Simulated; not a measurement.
# KGeS4Sc2, PBE: a self-consistent calculation at fixed positions

Program: an electronic-structure code (development build), plane waves with its own PAW datasets. The cell is a known structure type with other elements put in, then strained and with its atoms displaced. It was generated, and needn't be a real material.

## Input

Lengths are in Å, energies in eV and positions fractional. Keys for the starting density, mixing and convergence are left out.

```yaml
crystal:
  lattice:
    - [-3.559469, 3.765848, 4.014051]
    - [3.491251, -3.676797, 3.880309]
    - [3.246271, 3.363598, -3.938322]
  atoms:
    - { symbol: K, position: [0.001199, 0.995621, 0.994218] }
    - { symbol: Ge, position: [0.539025, 0.520892, 0.017492] }
    - { symbol: S, position: [0.46718, 0.458315, 0.595659] }
    - { symbol: S, position: [0.536805, 0.157775, 0.013856] }
    - { symbol: S, position: [0.883706, 0.901076, 0.410336] }
    - { symbol: S, position: [0.136255, 0.535062, 0.023738] }
    - { symbol: Sc, position: [0.799917, 0.30916, 0.55109] }
    - { symbol: Sc, position: [0.221244, 0.762289, 0.508927] }
kpoints:
  mp_grid: { grid: [4, 4, 4], shift: [0.0, 0.0, 0.5] }
magnetization:
  spin_polarized: false
scf:
  occupations: { method: fermi_dirac }
  lower_state_search: "off"
hamiltonian:
  pseudopotentials: { kind: paw }
  xc: pbe
basis:
  ecutwfc: 420
```

## Result

- Free energy: -13720.3115 eV per cell, -1715.0389 eV per atom (its zero depends on the PAW datasets)
- Energy extrapolated to zero smearing: -13720.2386 eV per cell
- Valence electrons: 69
- k-points at the start of the run: 32
- Spin: not polarised

Electrons near each atom are the smooth valence density's integral over a sphere (radii in Å: K 1.40, Ge 1.40, S 1.32, Sc 1.40). The spheres may overlap, only waves up to 11 Å⁻¹ are summed, and the values aren't ionic charges.

| Atom | Electrons |
|---|---|
| K 1 | 7.87 |
| Ge 2 | 13.07 |
| S 3 | 5.36 |
| S 4 | 5.40 |
| S 5 | 5.43 |
| S 6 | 5.42 |
| Sc 7 | 9.55 |
| Sc 8 | 9.53 |

Long-wave Fourier components of the smooth valence density, as its integral over the cell times exp(-iG·r), in electrons:

| h k l | d, Å | Re | Im |
|---|---|---|---|
| 1 0 0 | 5.336 | -2.72 | 2.24 |
| 0 1 -1 | 5.227 | -7.96 | 0.13 |
| 1 0 -1 | 5.155 | -9.16 | 1.25 |
| 1 -1 0 | 5.116 | 4.02 | -4.52 |
| 0 1 0 | 5.076 | -9.97 | 0.97 |
| 0 0 1 | 4.676 | 3.55 | 1.21 |
| 1 1 -1 | 3.946 | -6.32 | -0.94 |
| 1 -1 1 | 3.553 | 19.4 | -2.44 |
| 1 -1 -1 | 3.358 | 18.1 | 3.21 |
| 2 0 -1 | 3.166 | 26.1 | -11.9 |
| 0 2 -1 | 3.085 | 25.5 | -12.5 |
| 2 -1 0 | 3.045 | -7.19 | 8.52 |
| 1 1 0 | 3.020 | 26.0 | 2.01 |
| 1 1 -2 | 3.012 | 26.1 | 6.86 |

This state isn't known to be the ground state.
